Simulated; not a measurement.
# Ti2Ge2Nd2, LDA: a self-consistent calculation at fixed positions

Program: an electronic-structure code (development build), plane waves with its own PAW datasets. The cell is strained, with displaced atoms. It was generated, and needn't be a real material.

## Input

Lengths are in Å, energies in eV and positions fractional. Keys for the starting density, mixing and convergence are left out.

```yaml
crystal:
  lattice:
    - [4.236352, 0.030356, -0.000563]
    - [0.030356, 4.249487, -0.117631]
    - [-0.001073, -0.224271, 7.622055]
  atoms:
    - { symbol: Ti, position: [0.708082, 0.260354, 0.009731] }
    - { symbol: Ti, position: [0.316128, 0.751877, 0.059844] }
    - { symbol: Ge, position: [0.305721, 0.246909, 0.225339] }
    - { symbol: Ge, position: [0.722111, 0.787074, 0.775679] }
    - { symbol: Nd, position: [0.298247, 0.227517, 0.638304] }
    - { symbol: Nd, position: [0.774909, 0.785154, 0.402451] }
kpoints:
  mp_grid: { grid: [4, 4, 3], shift: [0.5, 0.5, 0.0] }
magnetization:
  spin_polarized: false
scf:
  occupations: { method: fermi_dirac }
  lower_state_search: "off"
hamiltonian:
  pseudopotentials: { kind: paw }
  xc: lda
basis:
  ecutwfc: 420
```

## Result

- Free energy: -27619.1609 eV per cell, -4603.1935 eV per atom (its zero depends on the PAW datasets)
- Energy extrapolated to zero smearing: -27618.5422 eV per cell
- Valence electrons: 80
- k-points at the start of the run: 24
- Spin: not polarised

Electrons near each atom are the smooth valence density's integral over a sphere (radii in Å: Ti 1.40, Ge 1.40, Nd 1.40). The spheres may overlap, only waves up to 11 Å⁻¹ are summed, and the values aren't ionic charges.

| Atom | Electrons |
|---|---|
| Ti 1 | 10.93 |
| Ti 2 | 10.98 |
| Ge 3 | 13.34 |
| Ge 4 | 13.12 |
| Nd 5 | 11.60 |
| Nd 6 | 11.60 |

Long-wave Fourier components of the smooth valence density, as its integral over the cell times exp(-iG·r), in electrons:

| h k l | d, Å | Re | Im |
|---|---|---|---|
| 0 0 1 | 7.613 | 7.43 | -2.41 |
| 0 1 0 | 4.244 | 5.76 | -0.38 |
| 1 0 0 | 4.236 | -13.5 | 1.32 |
| 0 0 2 | 3.807 | -4.65 | -7.28 |
| 0 1 -1 | 3.800 | 5.32 | -4.06 |
| 1 0 1 | 3.702 | -18.1 | 0.08 |
| 1 0 -1 | 3.701 | 6.49 | -1.07 |
| 0 1 1 | 3.620 | -9.93 | 0.25 |
| 1 1 0 | 3.020 | -17.8 | 5.67 |
| 1 -1 0 | 2.977 | 16.8 | -1.53 |
| 0 1 -2 | 2.918 | 11.4 | 0.47 |
| 1 1 -1 | 2.847 | 16.3 | 1.37 |
| 1 0 2 | 2.832 | -19.1 | 9.98 |
| 1 0 -2 | 2.831 | 21.7 | -0.71 |

This state isn't known to be the ground state.
